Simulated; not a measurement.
# Lu3Ge4Cu4, PBE: a self-consistent calculation at fixed positions

Program: an electronic-structure code (development build), plane waves with its own PAW datasets. The cell is a known structure type with other elements put in, at an estimated volume. It was generated, and needn't be a real material.

## Input

Lengths are in Å, energies in eV and positions fractional. Keys for the starting density, mixing and convergence are left out.

```yaml
crystal:
  lattice:
    - [0.0, 0.0, 4.10542]
    - [0.0, -6.489303, 0.0]
    - [6.813191, 3.244652, -2.05271]
  atoms:
    - { symbol: Lu, position: [0.1309, 0.1309, 0.2618] }
    - { symbol: Lu, position: [0.8691, 0.8691, 0.7382] }
    - { symbol: Lu, position: [0.0, 0.5, 0.0] }
    - { symbol: Ge, position: [0.2158, 0.7158, 0.4316] }
    - { symbol: Ge, position: [0.7842, 0.2842, 0.5684] }
    - { symbol: Cu, position: [0.3294, 0.1424, 0.6588] }
    - { symbol: Cu, position: [0.6706, 0.8576, 0.3412] }
    - { symbol: Cu, position: [0.3294, 0.5164, 0.6588] }
    - { symbol: Cu, position: [0.6706, 0.4836, 0.3412] }
    - { symbol: Ge, position: [0.5, 0.807, 0.0] }
    - { symbol: Ge, position: [0.5, 0.193, 0.0] }
kpoints:
  mp_grid: { grid: [5, 3, 3], shift: [0.5, 0.0, 0.0] }
magnetization:
  spin_polarized: false
scf:
  occupations: { method: gaussian, width: 0.0196 }
  lower_state_search: "off"
hamiltonian:
  pseudopotentials: { kind: paw }
  xc: pbe
basis:
  ecutwfc: 420
```

## Result

- Free energy: -87884.1352 eV per cell, -7989.4668 eV per atom (its zero depends on the PAW datasets)
- Energy extrapolated to zero smearing: -87884.1349 eV per cell
- Valence electrons: 207
- k-points at the start of the run: 16
- Spin: not polarised

Electrons near each atom are the smooth valence density's integral over a sphere (radii in Å: Lu 1.40, Ge 1.40, Cu 1.40). The spheres may overlap, only waves up to 11 Å⁻¹ are summed, and the values aren't ionic charges.

| Atom | Electrons |
|---|---|
| Lu 1 | 22.97 |
| Lu 2 | 22.97 |
| Lu 3 | 22.89 |
| Ge 4 | 13.26 |
| Ge 5 | 13.26 |
| Cu 6 | 18.85 |
| Cu 7 | 18.85 |
| Cu 8 | 18.85 |
| Cu 9 | 18.85 |
| Ge 10 | 13.22 |
| Ge 11 | 13.22 |

Long-wave Fourier components of the smooth valence density, as its integral over the cell times exp(-iG·r), in electrons:

| h k l | d, Å | Re | Im |
|---|---|---|---|
| 0 0 1 | 6.813 | -17.0 | 0.00 |
| 0 1 0 | 5.859 | -1.51 | 0.00 |
| 0 1 -1 | 5.859 | -1.51 | 0.00 |
| 1 0 0 | 3.931 | -1.93 | 0.00 |
| 1 0 -1 | 3.931 | -1.93 | 0.00 |
| 0 1 -2 | 3.721 | -4.20 | 0.00 |
| 0 1 1 | 3.721 | -4.20 | 0.00 |
| 1 1 -1 | 3.469 | 14.1 | 0.00 |
| 1 -1 0 | 3.469 | 14.1 | 0.00 |
| 0 0 2 | 3.407 | -8.99 | 0.00 |
| 0 2 -1 | 3.245 | 16.4 | 0.00 |
| 1 1 0 | 3.092 | -21.3 | 0.00 |
| 1 1 -2 | 3.092 | -21.3 | 0.00 |
| 1 -1 1 | 3.092 | -21.3 | 0.00 |

This state isn't known to be the ground state.
